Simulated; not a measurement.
# CH4, r2SCAN: a self-consistent calculation at fixed positions

Program: an electronic-structure code (development build), plane waves with its own PAW datasets. The system is an isolated atom, molecule or cluster in a periodic box.

## Input

Lengths are in Å, energies in eV and positions fractional. Keys for the starting density, mixing and convergence are left out.

```yaml
crystal:
  lattice:
    - [10.277452, 0.0, 0.0]
    - [0.0, 10.364116, 0.0]
    - [0.0, 0.0, 10.276835]
  atoms:
    - { symbol: C, position: [0.484282458, 0.50496042, 0.488391784] }
    - { symbol: H, position: [0.431506155, 0.467048495, 0.569731433] }
    - { symbol: H, position: [0.569757299, 0.549224342, 0.526933111] }
    - { symbol: H, position: [0.512805561, 0.426645058, 0.430268567] }
    - { symbol: H, position: [0.430242701, 0.573354942, 0.441423074] }
kpoints:
  mp_grid: { grid: [1, 1, 1], shift: [0.0, 0.0, 0.0] }
magnetization:
  spin_polarized: false
scf:
  occupations: { method: fermi_dirac, width: 0.0501 }
  lower_state_search: "off"
hamiltonian:
  pseudopotentials: { kind: paw }
  xc: r2scan
basis:
  ecutwfc: 500
```

## Result

- Free energy: -316.5596 eV per cell, -63.3119 eV per atom (its zero depends on the PAW datasets)
- Energy extrapolated to zero smearing: -316.5596 eV per cell
- Valence electrons: 8
- k-points at the start of the run: 1
- Spin: not polarised

Electrons near each atom are the smooth valence density's integral over a sphere (radii in Å: C 1.06, H 0.66). The spheres may overlap, only waves up to 11 Å⁻¹ are summed, and the values aren't ionic charges.

| Atom | Electrons |
|---|---|
| C 1 | 4.78 |
| H 2 | 0.90 |
| H 3 | 0.91 |
| H 4 | 0.93 |
| H 5 | 0.96 |

Long-wave Fourier components of the smooth valence density, as its integral over the cell times exp(-iG·r), in electrons:

| h k l | d, Å | Re | Im |
|---|---|---|---|
| 0 1 0 | 10.364 | -7.43 | 0.21 |
| 1 0 0 | 10.277 | -7.40 | -0.70 |
| 0 0 1 | 10.277 | -7.42 | -0.47 |
| 1 1 0 | 7.298 | 6.89 | 0.49 |
| 1 -1 0 | 7.298 | 6.86 | 0.82 |
| 0 1 1 | 7.298 | 6.91 | 0.17 |
| 0 1 -1 | 7.298 | 6.88 | -0.62 |
| 1 0 1 | 7.267 | 6.83 | 1.09 |
| 1 0 -1 | 7.267 | 6.90 | 0.17 |
| 1 1 1 | 5.950 | -6.37 | -0.91 |
| 1 1 -1 | 5.950 | -6.42 | 0.10 |
| 1 -1 1 | 5.950 | -6.35 | -1.05 |
| 1 -1 -1 | 5.950 | -6.41 | -0.48 |
| 0 2 0 | 5.182 | 5.95 | -0.36 |

This state isn't known to be the ground state.
